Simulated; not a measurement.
# Ti8O24Ba8, PBE +U: a self-consistent calculation at fixed positions

Program: an electronic-structure code (development build), plane waves with its own PAW datasets. The cell is a crystal's, with a point defect. It was generated, and needn't be a real material.

## Input

Lengths are in Å, energies in eV and positions fractional. Keys for the starting density, mixing and convergence are left out.

```yaml
crystal:
  lattice:
    - [8.09328374, 0.0, 0.0]
    - [0.0, 8.09328374, 0.0]
    - [0.0, 0.0, 8.09328374]
  atoms:
    - { symbol: Ti, position: [0.0, 0.0, 0.0] }
    - { symbol: Ti, position: [0.0, 0.0, 0.5] }
    - { symbol: Ti, position: [0.0, 0.5, 0.0] }
    - { symbol: Ti, position: [0.0, 0.5, 0.5] }
    - { symbol: Ti, position: [0.5, 0.0, 0.0] }
    - { symbol: Ti, position: [0.5, 0.0, 0.5] }
    - { symbol: Ti, position: [0.5, 0.5, 0.013017952] }
    - { symbol: Ti, position: [0.5, 0.5, 0.486982048] }
    - { symbol: O, position: [0.25, 0.0, 0.0] }
    - { symbol: O, position: [0.25, 0.0, 0.5] }
    - { symbol: O, position: [0.25, 0.5, 0.0] }
    - { symbol: O, position: [0.25, 0.5, 0.5] }
    - { symbol: O, position: [0.75, 0.0, 0.0] }
    - { symbol: O, position: [0.75, 0.0, 0.5] }
    - { symbol: O, position: [0.75, 0.5, 0.0] }
    - { symbol: O, position: [0.75, 0.5, 0.5] }
    - { symbol: O, position: [0.0, 0.25, 0.0] }
    - { symbol: O, position: [0.0, 0.25, 0.5] }
    - { symbol: O, position: [0.0, 0.75, 0.0] }
    - { symbol: O, position: [0.0, 0.75, 0.5] }
    - { symbol: O, position: [0.5, 0.25, 0.0] }
    - { symbol: O, position: [0.5, 0.25, 0.5] }
    - { symbol: O, position: [0.5, 0.75, 0.0] }
    - { symbol: O, position: [0.5, 0.75, 0.5] }
    - { symbol: O, position: [0.0, 0.0, 0.25] }
    - { symbol: O, position: [0.0, 0.0, 0.75] }
    - { symbol: O, position: [0.0, 0.5, 0.25] }
    - { symbol: O, position: [0.0, 0.5, 0.75] }
    - { symbol: O, position: [0.5, 0.0, 0.25] }
    - { symbol: O, position: [0.5, 0.0, 0.75] }
    - { symbol: O, position: [0.5, 0.5, 0.25] }
    - { symbol: O, position: [0.5, 0.5, 0.75], spin: 1.0 }
    - { symbol: Ba, position: [0.25, 0.25, 0.25] }
    - { symbol: Ba, position: [0.25, 0.25, 0.75] }
    - { symbol: Ba, position: [0.25, 0.75, 0.25] }
    - { symbol: Ba, position: [0.25, 0.75, 0.75] }
    - { symbol: Ba, position: [0.75, 0.25, 0.25] }
    - { symbol: Ba, position: [0.75, 0.25, 0.75] }
    - { symbol: Ba, position: [0.75, 0.75, 0.25] }
    - { symbol: Ba, position: [0.75, 0.75, 0.75] }
kpoints:
  mp_grid: { grid: [3, 3, 3], shift: [0.5, 0.5, 0.5] }
magnetization:
  spin_polarized: true
scf:
  occupations: { method: gaussian, width: 0.0934 }
hamiltonian:
  pseudopotentials: { kind: paw }
  xc: pbe
  hubbard:
    projectors: all-electron-ortho-atomic
    sites: [{ species: O, l: p, u_eff: 8.5 }]
basis:
  ecutwfc: 420
total_charge: 1
```

## Result

- Free energy: -81213.1353 eV per cell, -2030.3284 eV per atom (its zero depends on the PAW datasets)
- Energy extrapolated to zero smearing: -81213.1353 eV per cell
- Valence electrons: 319
- k-points at the start of the run: 14 (the crystal's symmetry wasn't imposed)
- Spin: collinear

Electrons near each atom are the smooth valence density's integral over a sphere (radii in Å: Ti 1.40, O 0.95, Ba 1.40). The spheres may overlap, only waves up to 11 Å⁻¹ are summed, and the values aren't ionic charges. The spin moments are the program's own, from other spheres that don't overlap.

| Atom | Electrons | Spin moment, μB |
|---|---|---|
| Ti 1 | 11.26 | 0.00 |
| Ti 2 | 11.26 | 0.00 |
| Ti 3 | 11.26 | 0.00 |
| Ti 4 | 11.26 | 0.00 |
| Ti 5 | 11.26 | 0.00 |
| Ti 6 | 11.26 | 0.00 |
| Ti 7 | 11.32 | -0.01 |
| Ti 8 | 11.32 | -0.01 |
| O 9 | 5.78 | 0.00 |
| O 10 | 5.78 | 0.00 |
| O 11 | 5.78 | 0.00 |
| O 12 | 5.78 | 0.00 |
| O 13 | 5.78 | 0.00 |
| O 14 | 5.78 | 0.00 |
| O 15 | 5.78 | 0.00 |
| O 16 | 5.78 | 0.00 |
| O 17 | 5.78 | 0.00 |
| O 18 | 5.78 | 0.00 |
| O 19 | 5.78 | 0.00 |
| O 20 | 5.78 | 0.00 |
| O 21 | 5.78 | 0.02 |
| O 22 | 5.78 | 0.02 |
| O 23 | 5.78 | 0.02 |
| O 24 | 5.78 | 0.02 |
| O 25 | 5.78 | 0.00 |
| O 26 | 5.78 | 0.00 |
| O 27 | 5.78 | 0.00 |
| O 28 | 5.78 | 0.00 |
| O 29 | 5.78 | 0.00 |
| O 30 | 5.78 | 0.00 |
| O 31 | 5.84 | 0.00 |
| O 32 | 5.52 | 0.82 |
| Ba 33 | 7.39 | 0.00 |
| Ba 34 | 7.38 | 0.00 |
| Ba 35 | 7.39 | 0.00 |
| Ba 36 | 7.38 | 0.00 |
| Ba 37 | 7.39 | 0.00 |
| Ba 38 | 7.38 | 0.00 |
| Ba 39 | 7.39 | 0.00 |
| Ba 40 | 7.38 | 0.00 |

Long-wave Fourier components of the smooth valence density, as its integral over the cell times exp(-iG·r), in electrons:

| h k l | d, Å | Re | Im |
|---|---|---|---|
| 0 0 1 | 8.093 | 0.00 | -1.92 |
| 0 1 0 | 8.093 | 0.24 | 0.00 |
| 1 0 0 | 8.093 | 0.29 | 0.00 |
| 0 1 1 | 5.723 | 0.00 | 1.79 |
| 0 1 -1 | 5.723 | 0.00 | -1.79 |
| 1 0 1 | 5.723 | 0.00 | 1.81 |
| 1 0 -1 | 5.723 | 0.00 | -1.81 |
| 1 1 0 | 5.723 | -0.28 | 0.00 |
| 1 -1 0 | 5.723 | -0.28 | 0.00 |
| 1 1 1 | 4.673 | 0.00 | -1.71 |
| 1 1 -1 | 4.673 | 0.00 | 1.71 |
| 1 -1 1 | 4.673 | 0.00 | -1.71 |
| 1 -1 -1 | 4.673 | 0.00 | 1.71 |
| 0 0 2 | 4.047 | 67.8 | 0.00 |

This state isn't known to be the ground state.
